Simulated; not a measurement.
# IrAg2PS4, a composed functional: a self-consistent calculation at fixed positions

Program: an electronic-structure code (development build), plane waves with its own PAW datasets. The cell is a known structure type with other elements put in, at an estimated volume. It was generated, and needn't be a real material.

## Input

Lengths are in Å, energies in eV and positions fractional. Keys for the starting density, mixing and convergence are left out.

```yaml
crystal:
  lattice:
    - [-3.211576, 3.211576, 3.947033]
    - [3.211576, -3.211576, 3.947033]
    - [3.211576, 3.211576, -3.947033]
  atoms:
    - { symbol: Ir, position: [0.5, 0.5, 0.0] }
    - { symbol: Ag, position: [0.75, 0.25, 0.5] }
    - { symbol: Ag, position: [0.25, 0.75, 0.5] }
    - { symbol: P, position: [0.0, 0.0, 0.0] }
    - { symbol: S, position: [0.32111, 0.32111, 0.36262] }
    - { symbol: S, position: [0.67889, 0.04151, 0.0] }
    - { symbol: S, position: [0.95849, 0.95849, 0.63738] }
    - { symbol: S, position: [0.04151, 0.67889, 0.0] }
kpoints:
  mp_grid: { grid: [2, 2, 3], shift: [0, 0, 0] }
magnetization:
  spin_polarized: false
scf:
  occupations: { method: fermi_dirac }
hamiltonian:
  pseudopotentials: { kind: paw }
  xc:
    exchange: pbe
    correlation: pbe
    exx: { coeff: 0.455, omega: 0.333 }
basis:
  ecutwfc: 420
```

## Result

The hybrid ran on the mesh above. Its free energy and density were then corrected to a 4×4×4 mesh, by adding the change that a PBE run showed between the two meshes.

- Free energy: -31495.7971 eV per cell, -3936.9746 eV per atom (its zero depends on the PAW datasets)
- Valence electrons: 84
- k-points at the start of the run: 6
- Spin: not polarised

Electrons near each atom are the smooth valence density's integral over a sphere (radii in Å: Ir 1.40, Ag 1.40, P 1.39, S 1.32). The spheres may overlap, only waves up to 11 Å⁻¹ are summed, and the values aren't ionic charges.

| Atom | Electrons |
|---|---|
| Ir 1 | 15.33 |
| Ag 2 | 18.15 |
| Ag 3 | 18.15 |
| P 4 | 6.00 |
| S 5 | 5.60 |
| S 6 | 5.60 |
| S 7 | 5.59 |
| S 8 | 5.60 |

Long-wave Fourier components of the smooth valence density, as its integral over the cell times exp(-iG·r), in electrons:

| h k l | d, Å | Re | Im |
|---|---|---|---|
| 1 0 0 | 4.982 | -5.73 | 0.00 |
| 0 1 0 | 4.982 | -5.73 | 0.00 |
| 0 1 -1 | 4.982 | -5.73 | 0.00 |
| 1 0 -1 | 4.982 | -5.73 | 0.00 |
| 0 0 1 | 4.542 | -12.2 | 0.00 |
| 1 -1 0 | 4.542 | -12.2 | 0.00 |
| 1 1 -1 | 3.947 | -17.6 | 0.00 |
| 1 -1 1 | 3.212 | 31.7 | 0.00 |
| 1 -1 -1 | 3.212 | 31.7 | 0.00 |
| 1 1 0 | 2.979 | 36.3 | 8.37 |
| 0 2 -1 | 2.979 | 36.4 | -8.37 |
| 1 1 -2 | 2.979 | 36.4 | 8.37 |
| 2 0 -1 | 2.979 | 36.4 | -8.37 |
| 1 0 1 | 2.699 | -9.28 | 4.68 |

This state isn't known to be the ground state.
